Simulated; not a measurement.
# Li4Ag2Br8, PBE: a self-consistent calculation at fixed positions

Program: an electronic-structure code (development build), plane waves with its own PAW datasets. The cell is a known structure type with other elements put in, then strained and with its atoms displaced. It was generated, and needn't be a real material.

## Input

Lengths are in Å, energies in eV and positions fractional. Keys for the starting density, mixing and convergence are left out.

```yaml
crystal:
  lattice:
    - [-7.723591, 0.014128, 0.008035]
    - [3.535783, -3.92593, 5.293871]
    - [-3.546759, 3.942094, 5.313204]
  atoms:
    - { symbol: Li, position: [0.74618, 0.817501, 0.821324] }
    - { symbol: Li, position: [0.248086, 0.203015, 0.182641] }
    - { symbol: Li, position: [0.999706, 0.507021, 0.509046] }
    - { symbol: Li, position: [0.491367, 0.485175, 0.495531] }
    - { symbol: Ag, position: [0.483266, 0.98639, 0.514517] }
    - { symbol: Ag, position: [0.007354, 0.508054, 0.987315] }
    - { symbol: Br, position: [0.97953, 0.241651, 0.765559] }
    - { symbol: Br, position: [0.51041, 0.775495, 0.255978] }
    - { symbol: Br, position: [0.979423, 0.735948, 0.258149] }
    - { symbol: Br, position: [0.491063, 0.23887, 0.736322] }
    - { symbol: Br, position: [0.010449, 0.279667, 0.231785] }
    - { symbol: Br, position: [0.499988, 0.25235, 0.269873] }
    - { symbol: Br, position: [0.005887, 0.735286, 0.734698] }
    - { symbol: Br, position: [0.49785, 0.75135, 0.726728] }
kpoints:
  mp_grid: { grid: [3, 3, 3], shift: [0.5, 0.5, 0.5] }
magnetization:
  spin_polarized: false
scf:
  occupations: { method: fermi_dirac }
  lower_state_search: "off"
hamiltonian:
  pseudopotentials: { kind: paw }
  xc: pbe
basis:
  ecutwfc: 420
```

## Result

- Free energy: -38276.7900 eV per cell, -2734.0564 eV per atom (its zero depends on the PAW datasets)
- Energy extrapolated to zero smearing: -38276.6891 eV per cell
- Valence electrons: 106
- k-points at the start of the run: 14
- Spin: not polarised

Electrons near each atom are the smooth valence density's integral over a sphere (radii in Å: Li 1.40, Ag 1.40, Br 1.40). The spheres may overlap, only waves up to 11 Å⁻¹ are summed, and the values aren't ionic charges.

| Atom | Electrons |
|---|---|
| Li 1 | 3.14 |
| Li 2 | 3.29 |
| Li 3 | 2.70 |
| Li 4 | 2.73 |
| Ag 5 | 18.14 |
| Ag 6 | 18.05 |
| Br 7 | 6.09 |
| Br 8 | 6.10 |
| Br 9 | 6.07 |
| Br 10 | 6.10 |
| Br 11 | 6.21 |
| Br 12 | 6.17 |
| Br 13 | 6.21 |
| Br 14 | 6.21 |

Long-wave Fourier components of the smooth valence density, as its integral over the cell times exp(-iG·r), in electrons:

| h k l | d, Å | Re | Im |
|---|---|---|---|
| 0 0 1 | 6.322 | -4.75 | 2.86 |
| 0 1 0 | 6.303 | -3.78 | 2.04 |
| 1 0 1 | 6.238 | 32.7 | 1.17 |
| 1 -1 0 | 6.224 | -31.6 | -0.28 |
| 1 0 0 | 5.731 | 0.02 | -1.82 |
| 0 1 1 | 5.303 | -31.0 | -0.94 |
| 1 -1 1 | 5.292 | 0.23 | -0.91 |
| 0 1 -1 | 3.928 | -20.7 | -2.82 |
| 1 -1 -1 | 3.893 | 2.84 | 5.33 |
| 1 1 1 | 3.892 | -2.80 | 2.54 |
| 2 -1 1 | 3.850 | -28.9 | -2.06 |
| 1 0 2 | 3.753 | -3.51 | 1.74 |
| 1 -2 0 | 3.739 | 2.82 | 3.32 |
| 1 0 -1 | 3.425 | 31.9 | 0.95 |

This state isn't known to be the ground state.
